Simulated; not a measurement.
# K2LuIrF6, r2SCAN: a self-consistent calculation at fixed positions

Program: an electronic-structure code (development build), plane waves with its own PAW datasets. The cell is a known structure type with other elements put in, at an estimated volume. It was generated, and needn't be a real material.

## Input

Lengths are in Å, energies in eV and positions fractional. Keys for the starting density, mixing and convergence are left out.

```yaml
crystal:
  lattice:
    - [0.0, 3.958271, 3.958271]
    - [3.958271, 0.0, 3.958271]
    - [3.958271, 3.958271, 0.0]
  atoms:
    - { symbol: K, position: [0.25, 0.25, 0.25] }
    - { symbol: K, position: [0.75, 0.75, 0.75] }
    - { symbol: Lu, position: [0.5, 0.5, 0.5] }
    - { symbol: Ir, position: [0.0, 0.0, 0.0] }
    - { symbol: F, position: [0.7689, 0.2311, 0.2311] }
    - { symbol: F, position: [0.2311, 0.7689, 0.2311] }
    - { symbol: F, position: [0.2311, 0.7689, 0.7689] }
    - { symbol: F, position: [0.7689, 0.2311, 0.7689] }
    - { symbol: F, position: [0.2311, 0.2311, 0.7689] }
    - { symbol: F, position: [0.7689, 0.7689, 0.2311] }
kpoints:
  mp_grid: { grid: [4, 4, 4], shift: [0.0, 0.0, 0.0] }
magnetization:
  spin_polarized: false
scf:
  occupations: { method: fermi_dirac }
  lower_state_search: "off"
hamiltonian:
  pseudopotentials: { kind: paw }
  xc: r2scan
basis:
  ecutwfc: 500
```

## Result

- Free energy: -34634.7120 eV per cell, -3463.4712 eV per atom (its zero depends on the PAW datasets)
- Energy extrapolated to zero smearing: -34634.5994 eV per cell
- Valence electrons: 102
- k-points at the start of the run: 8
- Spin: not polarised

Electrons near each atom are the smooth valence density's integral over a sphere (radii in Å: K 1.40, Lu 1.40, Ir 1.40, F 0.96). The spheres may overlap, only waves up to 11 Å⁻¹ are summed, and the values aren't ionic charges.

| Atom | Electrons |
|---|---|
| K 1 | 7.94 |
| K 2 | 7.94 |
| Lu 3 | 23.39 |
| Ir 4 | 18.19 |
| F 5 | 6.92 |
| F 6 | 6.92 |
| F 7 | 6.92 |
| F 8 | 6.92 |
| F 9 | 6.92 |
| F 10 | 6.92 |

Long-wave Fourier components of the smooth valence density, as its integral over the cell times exp(-iG·r), in electrons:

| h k l | d, Å | Re | Im |
|---|---|---|---|
| 0 0 1 | 4.571 | -3.04 | 0.00 |
| 0 1 0 | 4.571 | -3.04 | 0.00 |
| 1 0 0 | 4.571 | -3.04 | 0.00 |
| 1 1 1 | 4.571 | -3.04 | 0.00 |
| 0 1 1 | 3.958 | 32.1 | 0.00 |
| 1 0 1 | 3.958 | 32.1 | 0.00 |
| 1 1 0 | 3.958 | 32.1 | 0.00 |
| 0 1 -1 | 2.799 | 25.3 | 0.00 |
| 1 0 -1 | 2.799 | 25.3 | 0.00 |
| 1 1 2 | 2.799 | 25.3 | 0.00 |
| 1 2 1 | 2.799 | 25.3 | 0.00 |
| 1 -1 0 | 2.799 | 25.3 | 0.00 |
| 2 1 1 | 2.799 | 25.3 | 0.00 |
| 0 1 2 | 2.387 | -8.10 | 0.00 |

This state isn't known to be the ground state.
